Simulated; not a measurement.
# Hf7N2Mo3, a composed functional: a self-consistent calculation at fixed positions

Program: an electronic-structure code (development build), plane waves with its own PAW datasets. The cell is a known structure type with other elements put in, at an estimated volume. It was generated, and needn't be a real material.

## Input

Lengths are in Å, energies in eV and positions fractional. Keys for the starting density, mixing and convergence are left out.

```yaml
crystal:
  lattice:
    - [4.40288612, 0.0, 0.0]
    - [2.20144306, -11.12416271, 0.0]
    - [0.0, 0.0, -4.38491574]
  atoms:
    - { symbol: Hf, position: [0.0, 0.0, 0.0] }
    - { symbol: "N", position: [0.1027, 0.7946, 0.0] }
    - { symbol: "N", position: [0.8973, 0.2054, 0.0] }
    - { symbol: Hf, position: [0.40004, 0.19992, 0.0] }
    - { symbol: Hf, position: [0.59996, 0.80008, 0.0] }
    - { symbol: Hf, position: [0.1982, 0.6036, 0.0] }
    - { symbol: Hf, position: [0.8018, 0.3964, 0.0] }
    - { symbol: Mo, position: [0.29317, 0.41366, 0.5] }
    - { symbol: Mo, position: [0.70683, 0.58634, 0.5] }
    - { symbol: Mo, position: [0.5, 0.0, 0.5] }
    - { symbol: Hf, position: [0.0998, 0.8004, 0.5] }
    - { symbol: Hf, position: [0.9002, 0.1996, 0.5] }
kpoints:
  mp_grid: { grid: [4, 2, 4], shift: [0.0, 0.0, 0.5] }
magnetization:
  spin_polarized: false
scf:
  occupations: { method: fermi_dirac }
  lower_state_search: "off"
hamiltonian:
  pseudopotentials: { kind: paw }
  xc: { exchange: r2scan, correlation: pbe }
basis:
  ecutwfc: 500
```

## Result

- Free energy: -125793.0130 eV per cell, -10482.7511 eV per atom (its zero depends on the PAW datasets)
- Energy extrapolated to zero smearing: -125792.8644 eV per cell
- Valence electrons: 234
- k-points at the start of the run: 12
- Spin: not polarised

Electrons near each atom are the smooth valence density's integral over a sphere (radii in Å: Hf 1.40, N 1.02, Mo 1.40). The spheres may overlap, only waves up to 11 Å⁻¹ are summed, and the values aren't ionic charges.

| Atom | Electrons |
|---|---|
| Hf 1 | 24.05 |
| N 2 | 5.20 |
| N 3 | 5.20 |
| Hf 4 | 24.10 |
| Hf 5 | 24.10 |
| Hf 6 | 24.05 |
| Hf 7 | 24.05 |
| Mo 8 | 12.42 |
| Mo 9 | 12.42 |
| Mo 10 | 12.43 |
| Hf 11 | 24.12 |
| Hf 12 | 24.12 |

Long-wave Fourier components of the smooth valence density, as its integral over the cell times exp(-iG·r), in electrons:

| h k l | d, Å | Re | Im |
|---|---|---|---|
| 0 1 0 | 11.124 | 9.51 | 0.00 |
| 0 2 0 | 5.562 | -23.6 | 0.00 |
| 0 0 1 | 4.385 | 40.3 | 0.00 |
| 1 0 0 | 4.319 | 25.1 | 0.00 |
| 1 1 0 | 4.319 | 25.1 | 0.00 |
| 0 1 1 | 4.079 | -2.87 | 0.00 |
| 0 1 -1 | 4.079 | -2.87 | 0.00 |
| 1 2 0 | 3.786 | -11.4 | 0.00 |
| 1 -1 0 | 3.786 | -11.4 | 0.00 |
| 0 3 0 | 3.708 | -24.8 | 0.00 |
| 0 2 1 | 3.443 | 5.54 | 0.00 |
| 0 2 -1 | 3.443 | 5.54 | 0.00 |
| 1 3 0 | 3.130 | 22.8 | 0.00 |
| 1 -2 0 | 3.130 | 22.8 | 0.00 |

This state isn't known to be the ground state.
